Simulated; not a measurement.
# NbAuO2, PBE: a self-consistent calculation at fixed positions

Program: an electronic-structure code (development build), plane waves with its own PAW datasets. The cell is a known structure type with other elements put in, at an estimated volume. It was generated, and needn't be a real material.

## Input

Lengths are in Å, energies in eV and positions fractional. Keys for the starting density, mixing and convergence are left out.

```yaml
crystal:
  lattice:
    - [3.763191, 0.0, 0.0]
    - [0.0, 3.763191, 0.0]
    - [0.0, 0.0, 3.100746]
  atoms:
    - { symbol: Nb, position: [0.5, 0.5, 0.5] }
    - { symbol: Au, position: [0.0, 0.0, 0.0] }
    - { symbol: O, position: [0.0, 0.5, 0.0] }
    - { symbol: O, position: [0.5, 0.0, 0.0] }
kpoints:
  mp_grid: { grid: [5, 5, 6], shift: [0.0, 0.0, 0.0] }
magnetization:
  spin_polarized: false
scf:
  occupations: { method: tetrahedron }
  lower_state_search: "off"
hamiltonian:
  pseudopotentials: { kind: paw }
  xc: pbe
basis:
  ecutwfc: 420
```

## Result

- Free energy: -18828.5973 eV per cell, -4707.1493 eV per atom (its zero depends on the PAW datasets)
- Valence electrons: 44
- k-points at the start of the run: 24
- Spin: not polarised

Electrons near each atom are the smooth valence density's integral over a sphere (radii in Å: Nb 1.40, Au 1.40, O 0.95). The spheres may overlap, only waves up to 11 Å⁻¹ are summed, and the values aren't ionic charges.

| Atom | Electrons |
|---|---|
| Nb 1 | 11.27 |
| Au 2 | 19.19 |
| O 3 | 5.90 |
| O 4 | 5.90 |

Long-wave Fourier components of the smooth valence density, as its integral over the cell times exp(-iG·r), in electrons:

| h k l | d, Å | Re | Im |
|---|---|---|---|
| 0 1 0 | 3.763 | 5.41 | 0.00 |
| 1 0 0 | 3.763 | 5.41 | 0.00 |
| 0 0 1 | 3.101 | 13.8 | 0.00 |
| 1 1 0 | 2.661 | 8.29 | 0.00 |
| 1 -1 0 | 2.661 | 8.29 | 0.00 |
| 0 1 1 | 2.393 | 14.2 | 0.00 |
| 0 1 -1 | 2.393 | 14.2 | 0.00 |
| 1 0 1 | 2.393 | 14.2 | 0.00 |
| 1 0 -1 | 2.393 | 14.2 | 0.00 |
| 1 1 1 | 2.019 | -2.72 | 0.00 |
| 1 1 -1 | 2.019 | -2.72 | 0.00 |
| 1 -1 1 | 2.019 | -2.72 | 0.00 |
| 1 -1 -1 | 2.019 | -2.72 | 0.00 |
| 0 2 0 | 1.882 | 15.3 | 0.00 |

This state isn't known to be the ground state.
